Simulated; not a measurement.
# BaY2NiO5, r2SCAN: a self-consistent calculation at fixed positions

Program: an electronic-structure code (development build), plane waves with its own PAW datasets. The cell matches entry 1546944 of the Crystallography Open Database, at 1.006 times its volume per atom.

## Input

Lengths are in Å, energies in eV and positions fractional. Keys for the starting density, mixing and convergence are left out.

```yaml
crystal:
  lattice:
    - [-1.88424533, 2.88623699, 5.67277581]
    - [1.88424533, -2.88623699, 5.67277581]
    - [1.88424533, 2.88623699, -5.67277581]
  atoms:
    - { symbol: Ba, position: [0.5, 0.0, 0.5] }
    - { symbol: "Y", position: [0.2027, 0.2027, 0.0] }
    - { symbol: "Y", position: [0.7973, 0.7973, 0.0] }
    - { symbol: Ni, position: [0.0, 0.5, 0.5] }
    - { symbol: O, position: [0.3895, 0.6487, 0.7408] }
    - { symbol: O, position: [0.9079, 0.6487, 0.2592] }
    - { symbol: O, position: [0.6105, 0.3513, 0.2592] }
    - { symbol: O, position: [0.0921, 0.3513, 0.7408] }
    - { symbol: O, position: [0.0, 0.0, 0.0] }
kpoints:
  mp_grid: { grid: [4, 5, 6], shift: [0.0, 0.5, 0.0] }
magnetization:
  spin_polarized: false
scf:
  occupations: { method: fermi_dirac }
  lower_state_search: "off"
hamiltonian:
  pseudopotentials: { kind: paw }
  xc: r2scan
basis:
  ecutwfc: 500
```

## Result

- Free energy: -22385.5652 eV per cell, -2487.2850 eV per atom (its zero depends on the PAW datasets)
- Energy extrapolated to zero smearing: -22385.4952 eV per cell
- Valence electrons: 80
- k-points at the start of the run: 62
- Spin: not polarised

Electrons near each atom are the smooth valence density's integral over a sphere (radii in Å: Ba 1.40, Y 1.40, Ni 1.38, O 0.95). The spheres may overlap, only waves up to 11 Å⁻¹ are summed, and the values aren't ionic charges.

| Atom | Electrons |
|---|---|
| Ba 1 | 7.35 |
| Y 2 | 8.99 |
| Y 3 | 8.99 |
| Ni 4 | 18.05 |
| O 5 | 5.70 |
| O 6 | 5.70 |
| O 7 | 5.70 |
| O 8 | 5.70 |
| O 9 | 5.81 |

Long-wave Fourier components of the smooth valence density, as its integral over the cell times exp(-iG·r), in electrons:

| h k l | d, Å | Re | Im |
|---|---|---|---|
| 1 1 -1 | 5.673 | 8.36 | 0.00 |
| 0 1 -1 | 5.145 | 20.6 | 0.00 |
| 1 0 0 | 5.145 | 20.6 | 0.00 |
| 0 1 0 | 3.576 | -13.4 | 0.00 |
| 1 0 -1 | 3.576 | -13.4 | 0.00 |
| 1 2 -2 | 3.163 | 5.04 | 0.00 |
| 2 1 -1 | 3.163 | 5.04 | 0.00 |
| 1 -1 0 | 3.156 | -2.70 | 0.00 |
| 0 0 1 | 3.156 | -2.70 | 0.00 |
| 1 -1 1 | 2.886 | 13.2 | 0.00 |
| 2 2 -2 | 2.836 | 9.76 | 0.00 |
| 0 2 -1 | 2.758 | -19.3 | 0.00 |
| 1 1 0 | 2.758 | -19.3 | 0.00 |
| 1 1 -2 | 2.758 | -19.3 | 0.00 |

This state isn't known to be the ground state.
